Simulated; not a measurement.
# Cu8Cl8O4, PBE +U: a self-consistent calculation at fixed positions

Program: an electronic-structure code (development build), plane waves with its own PAW datasets. The cell matches entry 1548340 of the Crystallography Open Database, at 0.962 times its volume per atom.

## Input

Lengths are in Å, energies in eV and positions fractional. Keys for the starting density, mixing and convergence are left out.

```yaml
crystal:
  lattice:
    - [3.67597345, 4.73774475, 9.56423368]
    - [7.3519469, 4.73774475, 4.78211684]
    - [3.67597345, 9.4754895, 4.78211684]
  atoms:
    - { symbol: Cu, position: [0.25, 0.25, 0.25], spin: 1.0 }
    - { symbol: Cu, position: [0.75, 0.75, 0.75], spin: -1.0 }
    - { symbol: Cu, position: [0.0, 0.5, 0.5], spin: 1.0 }
    - { symbol: Cu, position: [0.5, 0.0, 0.0], spin: -1.0 }
    - { symbol: Cu, position: [0.0, 0.5, 0.0], spin: 1.0 }
    - { symbol: Cu, position: [0.5, 0.0, 0.5], spin: -1.0 }
    - { symbol: Cu, position: [0.0, 0.0, 0.5], spin: 1.0 }
    - { symbol: Cu, position: [0.5, 0.5, 0.0], spin: -1.0 }
    - { symbol: Cl, position: [0.36118, 0.96294, 0.96294] }
    - { symbol: Cl, position: [0.86118, 0.46294, 0.46294] }
    - { symbol: Cl, position: [0.26382, 0.66206, 0.66206] }
    - { symbol: Cl, position: [0.76382, 0.16206, 0.16206] }
    - { symbol: Cl, position: [0.13882, 0.53706, 0.53706] }
    - { symbol: Cl, position: [0.63882, 0.03706, 0.03706] }
    - { symbol: Cl, position: [0.23618, 0.83794, 0.83794] }
    - { symbol: Cl, position: [0.73618, 0.33794, 0.33794] }
    - { symbol: O, position: [0.3125, 0.3125, 0.3125] }
    - { symbol: O, position: [0.8125, 0.8125, 0.8125] }
    - { symbol: O, position: [0.1875, 0.1875, 0.1875] }
    - { symbol: O, position: [0.6875, 0.6875, 0.6875] }
kpoints:
  mp_grid: { grid: [3, 4, 3], shift: [0.5, 0.5, 0.0] }
magnetization:
  spin_polarized: true
scf:
  occupations: { method: cold, width: 0.0662 }
hamiltonian:
  pseudopotentials: { kind: paw }
  xc: pbe
  hubbard:
    projectors: all-electron-ortho-atomic
    sites:
      - { species: Cu, l: d, u_eff: 4.69 }
      - { species: O, l: p, u_eff: 6.08 }
basis:
  ecutwfc: 420
```

## Result

- Free energy: -63892.5948 eV per cell, -3194.6297 eV per atom (its zero depends on the PAW datasets)
- Energy extrapolated to zero smearing: -63892.5948 eV per cell
- Valence electrons: 232
- k-points at the start of the run: 18
- Spin: collinear

Electrons near each atom are the smooth valence density's integral over a sphere (radii in Å: Cu 1.40, Cl 1.28, O 0.95). The spheres may overlap, only waves up to 11 Å⁻¹ are summed, and the values aren't ionic charges. The spin moments are the program's own, from other spheres that don't overlap.

| Atom | Electrons | Spin moment, μB |
|---|---|---|
| Cu 1 | 18.92 | 0.61 |
| Cu 2 | 18.92 | -0.61 |
| Cu 3 | 18.92 | 0.60 |
| Cu 4 | 18.92 | -0.60 |
| Cu 5 | 18.92 | 0.61 |
| Cu 6 | 18.92 | -0.61 |
| Cu 7 | 18.92 | 0.61 |
| Cu 8 | 18.92 | -0.61 |
| Cl 9 | 6.26 | -0.14 |
| Cl 10 | 6.26 | 0.14 |
| Cl 11 | 6.27 | 0.15 |
| Cl 12 | 6.27 | -0.15 |
| Cl 13 | 6.27 | -0.01 |
| Cl 14 | 6.27 | 0.01 |
| Cl 15 | 6.27 | -0.16 |
| Cl 16 | 6.27 | 0.16 |
| O 17 | 5.81 | 0.00 |
| O 18 | 5.81 | 0.00 |
| O 19 | 5.81 | 0.15 |
| O 20 | 5.81 | -0.15 |

Long-wave Fourier components of the smooth valence density, as the integral over the cell of the density times exp(-iG·r), in electrons:

| h k l | d, Å | Re | Im |
|---|---|---|---|
| 0 1 1 | 4.965 | -73.2 | 0.00 |
| 1 0 1 | 4.965 | -73.2 | 0.00 |
| 1 1 0 | 4.965 | -73.2 | 0.00 |
| 2 2 2 | 4.965 | 73.2 | 0.00 |
| 1 0 -1 | 3.366 | -6.83 | 0.00 |
| 3 2 3 | 3.366 | 6.83 | 0.00 |
| 1 -1 0 | 2.914 | -3.87 | 0.00 |
| 3 3 2 | 2.914 | 3.88 | 0.00 |
| 0 1 -1 | 2.904 | 44.3 | 0.00 |
| 2 3 3 | 2.904 | -44.3 | 0.00 |
| 2 0 0 | 2.795 | 29.3 | 0.00 |
| 3 1 2 | 2.795 | -29.3 | 0.00 |
| 3 2 1 | 2.795 | -29.3 | 0.00 |
| 4 3 3 | 2.795 | -29.3 | 0.00 |

This state isn't known to be the ground state.
